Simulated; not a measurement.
# Re, PBE: a self-consistent calculation at fixed positions

Program: an electronic-structure code (development build), plane waves with its own PAW datasets. The system is an isolated atom, molecule or cluster in a periodic box.

## Input

Lengths are in Å, energies in eV and positions fractional. Keys for the starting density, mixing and convergence are left out.

```yaml
crystal:
  lattice:
    - [8.823151, 0.0, 0.0]
    - [0.0, 8.823151, 0.0]
    - [0.0, 0.0, 8.823151]
  atoms:
    - { symbol: Re, position: [0.5, 0.5, 0.5], spin: 5.0 }
kpoints:
  mp_grid: { grid: [1, 1, 1], shift: [0.0, 0.0, 0.0] }
magnetization:
  spin_polarized: true
scf:
  occupations: { method: fermi_dirac }
hamiltonian:
  pseudopotentials: { kind: paw }
  xc: pbe
basis:
  ecutwfc: 420
```

## Result

- Free energy: -10860.2566 eV per cell, -10860.2566 eV per atom (its zero depends on the PAW datasets)
- Energy extrapolated to zero smearing: -10860.2547 eV per cell
- Valence electrons: 15
- k-points at the start of the run: 1
- Spin: collinear
- Total spin moment of the cell: about 5.0 μB

Electrons near each atom are the smooth valence density's integral over a sphere (radii in Å: Re 1.40). The spheres may overlap, only waves up to 11 Å⁻¹ are summed, and the values aren't ionic charges. The spin moments are the program's own, from other spheres that don't overlap.

| Atom | Electrons | Spin moment, μB |
|---|---|---|
| Re 1 | 12.91 | 5.01 |

Long-wave Fourier components of the smooth valence density, as its integral over the cell times exp(-iG·r), in electrons:

| h k l | d, Å | Re | Im |
|---|---|---|---|
| 0 0 1 | 8.823 | -13.8 | 0.00 |
| 0 1 0 | 8.823 | -13.8 | 0.00 |
| 1 0 0 | 8.823 | -13.8 | 0.00 |
| 0 1 1 | 6.239 | 12.7 | 0.00 |
| 0 1 -1 | 6.239 | 12.7 | 0.00 |
| 1 0 1 | 6.239 | 12.7 | 0.00 |
| 1 0 -1 | 6.239 | 12.7 | 0.00 |
| 1 1 0 | 6.239 | 12.7 | 0.00 |
| 1 -1 0 | 6.239 | 12.7 | 0.00 |
| 1 1 1 | 5.094 | -11.8 | 0.00 |
| 1 1 -1 | 5.094 | -11.8 | 0.00 |
| 1 -1 1 | 5.094 | -11.8 | 0.00 |
| 1 -1 -1 | 5.094 | -11.8 | 0.00 |
| 0 0 2 | 4.412 | 11.0 | 0.00 |

This state isn't known to be the ground state.
